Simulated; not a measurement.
# NdRh, r2SCAN +U with spin-orbit coupling: a self-consistent calculation at fixed positions

Program: an electronic-structure code (development build), plane waves with its own PAW datasets. The cell is a known structure type with other elements put in, at an estimated volume. It was generated, and needn't be a real material.

## Input

Lengths are in Å, energies in eV and positions fractional. Keys for the starting density, mixing and convergence are left out.

```yaml
crystal:
  lattice:
    - [3.528811, 0.0, 0.0]
    - [0.0, 3.528811, 0.0]
    - [0.0, 0.0, 3.528811]
  atoms:
    - { symbol: Nd, position: [0.0, 0.0, 0.0] }
    - { symbol: Rh, position: [0.5, 0.5, 0.5] }
kpoints:
  mp_grid: { grid: [5, 5, 5], shift: [0.5, 0.5, 0.5] }
magnetization:
  noncollinear: true
  spin_orbit: true
scf:
  occupations: { method: fermi_dirac }
hamiltonian:
  pseudopotentials: { kind: paw_fr }
  xc: r2scan
  hubbard:
    projectors: all-electron-ortho-atomic
    sites: [{ species: Rh, l: d, u: 3.71, j: 0.44 }]
basis:
  ecutwfc: 500
```

## Result

- Free energy: -13734.2424 eV per cell, -6867.1212 eV per atom (its zero depends on the PAW datasets)
- Energy extrapolated to zero smearing: -13734.0686 eV per cell
- Valence electrons: 31
- k-points at the start of the run: 63 (the crystal's symmetry wasn't imposed)
- Spin: spinor wavefunctions, with every site's spin moment under 0.01 μB

Electrons near each atom are the smooth valence density's integral over a sphere (radii in Å: Nd 1.40, Rh 1.40). The spheres may overlap, only waves up to 11 Å⁻¹ are summed, and the values aren't ionic charges.

| Atom | Electrons |
|---|---|
| Nd 1 | 11.55 |
| Rh 2 | 16.31 |

Eigenvalues of the Hubbard occupation matrices (spin and orbital together):

- Rh 2 4d: 0.80 0.80 0.80 0.80 0.87 0.87 0.89 0.89 0.90 0.90

Long-wave Fourier components of the smooth valence density, as the integral over the cell of the density times exp(-iG·r), in electrons:

| h k l | d, Å | Re | Im |
|---|---|---|---|
| 0 0 1 | 3.529 | -4.41 | 0.00 |
| 0 1 0 | 3.529 | -4.41 | 0.00 |
| 1 0 0 | 3.529 | -4.41 | 0.00 |
| 0 1 1 | 2.495 | 14.0 | 0.00 |
| 0 1 -1 | 2.495 | 14.0 | 0.00 |
| 1 0 1 | 2.495 | 14.0 | 0.00 |
| 1 0 -1 | 2.495 | 14.0 | 0.00 |
| 1 1 0 | 2.495 | 14.0 | 0.00 |
| 1 -1 0 | 2.495 | 14.0 | 0.00 |
| 1 1 1 | 2.037 | -3.48 | 0.00 |
| 1 1 -1 | 2.037 | -3.46 | 0.00 |
| 1 -1 1 | 2.037 | -3.48 | 0.00 |
| 1 -1 -1 | 2.037 | -3.48 | 0.00 |
| 0 0 2 | 1.764 | 7.49 | 0.00 |

A later search on this cell and these settings reached a state 1438 meV per atom lower, so the state above isn't the ground state. An open f shell has many self-consistent states, and a run often ends in a higher one.
